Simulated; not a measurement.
# Se4Cm2, revPBE0: a self-consistent calculation at fixed positions

Program: an electronic-structure code (development build), plane waves with its own PAW datasets. The cell matches entry 9008340 of the Crystallography Open Database, at 1.014 times its volume per atom.

## Input

Lengths are in Å, energies in eV and positions fractional. Keys for the starting density, mixing and convergence are left out.

```yaml
crystal:
  lattice:
    - [4.11455, 0.0, 0.0]
    - [0.0, 4.11455, 0.0]
    - [0.0, 0.0, 8.406901]
  atoms:
    - { symbol: Se, position: [0.0, 0.0, 0.0] }
    - { symbol: Se, position: [0.5, 0.5, 0.0] }
    - { symbol: Se, position: [0.5, 0.0, 0.63] }
    - { symbol: Se, position: [0.0, 0.5, 0.37] }
    - { symbol: Cm, position: [0.5, 0.0, 0.27] }
    - { symbol: Cm, position: [0.0, 0.5, 0.73] }
kpoints:
  mp_grid: { grid: [3, 3, 1], shift: [0, 0, 0] }
magnetization:
  spin_polarized: false
scf:
  occupations: { method: fermi_dirac }
hamiltonian:
  pseudopotentials: { kind: paw }
  xc: revpbe0
basis:
  ecutwfc: 420
```

## Result

The hybrid ran on the mesh above. Its free energy and density were then corrected to a 5×5×2 mesh, by adding the change that a revPBE run showed between the two meshes.

- Free energy: -54288.7891 eV per cell, -9048.1315 eV per atom (its zero depends on the PAW datasets)
- Valence electrons: 100
- Spin: not polarised

Electrons near each atom are the smooth valence density's integral over a sphere (radii in Å: Se 1.40, Cm 1.40). The spheres may overlap, only waves up to 11 Å⁻¹ are summed, and the values aren't ionic charges.

| Atom | Electrons |
|---|---|
| Se 1 | 14.94 |
| Se 2 | 14.93 |
| Se 3 | 15.08 |
| Se 4 | 15.08 |
| Cm 5 | 15.37 |
| Cm 6 | 15.37 |

Long-wave Fourier components of the smooth valence density, as its integral over the cell times exp(-iG·r), in electrons:

| h k l | d, Å | Re | Im |
|---|---|---|---|
| 0 0 1 | 8.407 | 5.35 | 0.00 |
| 0 0 2 | 4.204 | -0.24 | 0.00 |
| 0 1 0 | 4.115 | 0.01 | -0.02 |
| 1 0 0 | 4.115 | 0.01 | 0.02 |
| 0 1 1 | 3.696 | -0.01 | -4.86 |
| 0 1 -1 | 3.696 | 0.02 | 4.87 |
| 1 0 1 | 3.696 | -0.01 | 4.86 |
| 1 0 -1 | 3.696 | 0.02 | -4.87 |
| 0 1 2 | 2.940 | -0.01 | -16.8 |
| 0 1 -2 | 2.940 | -0.01 | 16.9 |
| 1 0 2 | 2.940 | -0.01 | 16.8 |
| 1 0 -2 | 2.940 | -0.01 | -16.9 |
| 1 1 0 | 2.909 | -18.7 | 0.00 |
| 1 -1 0 | 2.909 | -18.7 | -0.01 |

This state isn't known to be the ground state.
